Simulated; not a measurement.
# Rb2O10N2C2, a composed functional: a self-consistent calculation at fixed positions

Program: an electronic-structure code (development build), plane waves with its own PAW datasets. The cell is a known structure type with other elements put in, then strained and with its atoms displaced. It was generated, and needn't be a real material.

## Input

Lengths are in Å, energies in eV and positions fractional. Keys for the starting density, mixing and convergence are left out.

```yaml
crystal:
  lattice:
    - [2.416691, 4.038363, -0.119716]
    - [-2.445732, 4.05513, -0.110542]
    - [-0.018743, -0.271591, 10.141503]
  atoms:
    - { symbol: Rb, position: [0.003026, 0.997753, 0.998288] }
    - { symbol: Rb, position: [0.015106, 0.984054, 0.496619] }
    - { symbol: O, position: [0.322011, 0.340415, 0.434679] }
    - { symbol: O, position: [0.673233, 0.658623, 0.933173] }
    - { symbol: O, position: [0.330708, 0.334699, 0.067314] }
    - { symbol: O, position: [0.671127, 0.666203, 0.563288] }
    - { symbol: "N", position: [0.336846, 0.334037, 0.2499] }
    - { symbol: "N", position: [0.667476, 0.66547, 0.751792] }
    - { symbol: O, position: [0.818893, 0.800825, 0.249202] }
    - { symbol: O, position: [0.192865, 0.618568, 0.752554] }
    - { symbol: O, position: [0.378619, 0.812439, 0.251577] }
    - { symbol: O, position: [0.192518, 0.191181, 0.747832] }
    - { symbol: O, position: [0.814403, 0.373699, 0.249075] }
    - { symbol: O, position: [0.613412, 0.194201, 0.751357] }
    - { symbol: C, position: [0.666913, 0.669353, 0.250177] }
    - { symbol: C, position: [0.338867, 0.329202, 0.748634] }
kpoints:
  mp_grid: { grid: [4, 4, 2], shift: [0.5, 0.5, 0.0] }
magnetization:
  spin_polarized: false
scf:
  occupations: { method: fermi_dirac, width: 0.0575 }
  lower_state_search: "off"
hamiltonian:
  pseudopotentials: { kind: paw }
  xc: { exchange: rpw86, correlation: lyp }
basis:
  ecutwfc: 420
```

## Result

- Free energy: -13602.2065 eV per cell, -850.1379 eV per atom (its zero depends on the PAW datasets)
- Energy extrapolated to zero smearing: -13602.0912 eV per cell
- Valence electrons: 96
- k-points at the start of the run: 16
- Spin: not polarised

Electrons near each atom are the smooth valence density's integral over a sphere (radii in Å: Rb 1.40, O 0.95, N 1.02, C 1.06). The spheres may overlap, only waves up to 11 Å⁻¹ are summed, and the values aren't ionic charges.

| Atom | Electrons |
|---|---|
| Rb 1 | 7.49 |
| Rb 2 | 7.49 |
| O 3 | 5.25 |
| O 4 | 5.26 |
| O 5 | 5.25 |
| O 6 | 5.24 |
| N 7 | 4.06 |
| N 8 | 4.06 |
| O 9 | 6.06 |
| O 10 | 5.93 |
| O 11 | 5.96 |
| O 12 | 6.05 |
| O 13 | 5.88 |
| O 14 | 6.07 |
| C 15 | 7.18 |
| C 16 | 7.59 |

Long-wave Fourier components of the smooth valence density, as its integral over the cell times exp(-iG·r), in electrons:

| h k l | d, Å | Re | Im |
|---|---|---|---|
| 0 0 1 | 10.130 | 0.01 | -0.17 |
| 0 0 2 | 5.065 | -18.8 | 0.64 |
| 0 1 0 | 4.180 | -5.46 | 0.48 |
| 1 0 0 | 4.154 | -4.13 | -1.01 |
| 1 1 0 | 4.042 | -5.06 | 0.13 |
| 0 1 -1 | 3.899 | -3.27 | -0.46 |
| 1 0 -1 | 3.887 | -2.87 | 1.44 |
| 0 1 1 | 3.830 | 3.06 | -0.73 |
| 1 1 -1 | 3.828 | 3.29 | 0.21 |
| 1 0 1 | 3.801 | 2.67 | -0.08 |
| 1 1 1 | 3.685 | -2.65 | -0.04 |
| 0 0 3 | 3.377 | -0.67 | -0.24 |
| 0 1 -2 | 3.264 | 8.72 | 0.86 |
| 1 0 -2 | 3.263 | 8.86 | -0.45 |

This state isn't known to be the ground state.
